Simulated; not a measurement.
# Mo2K4O8, a composed functional: a self-consistent calculation at fixed positions

Program: an electronic-structure code (development build), plane waves with its own PAW datasets. The cell matches entry 1527397 of the Crystallography Open Database, at 0.987 times its volume per atom.

## Input

Lengths are in Å, energies in eV and positions fractional. Keys for the starting density, mixing and convergence are left out.

```yaml
crystal:
  lattice:
    - [0.0, 6.054839, 0.0]
    - [6.147439, -3.02742, 0.0]
    - [3.259576, 0.0, -6.760819]
  atoms:
    - { symbol: Mo, position: [0.17558, 0.35116, 0.77329] }
    - { symbol: Mo, position: [0.82442, 0.64884, 0.22671] }
    - { symbol: K, position: [0.8453, 0.6906, 0.745] }
    - { symbol: K, position: [0.1547, 0.3094, 0.255] }
    - { symbol: K, position: [0.5094, 0.0188, 0.7648] }
    - { symbol: K, position: [0.4906, 0.9812, 0.2352] }
    - { symbol: O, position: [0.3333, 0.6666, 0.6176] }
    - { symbol: O, position: [0.6667, 0.3334, 0.3824] }
    - { symbol: O, position: [0.0878, 0.1756, 0.6382] }
    - { symbol: O, position: [0.9122, 0.8244, 0.3618] }
    - { symbol: O, position: [0.3764, 0.286, 0.9215] }
    - { symbol: O, position: [0.0904, 0.714, 0.0785] }
    - { symbol: O, position: [0.6236, 0.714, 0.0785] }
    - { symbol: O, position: [0.9096, 0.286, 0.9215] }
kpoints:
  mp_grid: { grid: [4, 3, 3], shift: [0.5, 0.5, 0.5] }
magnetization:
  spin_polarized: false
scf:
  occupations: { method: fermi_dirac, width: 0.0499 }
  lower_state_search: "off"
hamiltonian:
  pseudopotentials: { kind: paw }
  xc: { exchange: slater, correlation: pbe }
basis:
  ecutwfc: 420
```

## Result

- Free energy: -19882.2827 eV per cell, -1420.1631 eV per atom (its zero depends on the PAW datasets)
- Energy extrapolated to zero smearing: -19882.2827 eV per cell
- Valence electrons: 112
- k-points at the start of the run: 18
- Spin: not polarised

Electrons near each atom are the smooth valence density's integral over a sphere (radii in Å: Mo 1.40, K 1.40, O 0.95). The spheres may overlap, only waves up to 11 Å⁻¹ are summed, and the values aren't ionic charges.

| Atom | Electrons |
|---|---|
| Mo 1 | 14.72 |
| Mo 2 | 14.72 |
| K 3 | 7.85 |
| K 4 | 7.85 |
| K 5 | 7.83 |
| K 6 | 7.83 |
| O 7 | 5.65 |
| O 8 | 5.65 |
| O 9 | 5.66 |
| O 10 | 5.66 |
| O 11 | 5.70 |
| O 12 | 5.70 |
| O 13 | 5.70 |
| O 14 | 5.70 |

Long-wave Fourier components of the smooth valence density, as its integral over the cell times exp(-iG·r), in electrons:

| h k l | d, Å | Re | Im |
|---|---|---|---|
| 0 0 1 | 6.761 | 8.79 | 0.00 |
| 0 1 1 | 5.653 | 13.5 | 0.00 |
| 0 1 0 | 5.537 | -9.74 | 0.00 |
| 1 0 0 | 5.313 | 9.09 | 0.00 |
| 1 -1 0 | 5.313 | 9.09 | 0.00 |
| 1 -1 -1 | 4.677 | 17.0 | 0.00 |
| 1 0 1 | 4.677 | 17.0 | 0.00 |
| 1 -1 1 | 3.809 | -17.1 | 0.00 |
| 1 0 -1 | 3.809 | -17.1 | 0.00 |
| 0 1 2 | 3.683 | 20.4 | 0.00 |
| 0 1 -1 | 3.588 | -18.1 | 0.00 |
| 0 0 2 | 3.380 | -28.1 | 0.00 |
| 1 -2 -1 | 3.376 | -10.8 | 0.00 |
| 1 1 1 | 3.376 | -10.8 | 0.00 |

This state isn't known to be the ground state.
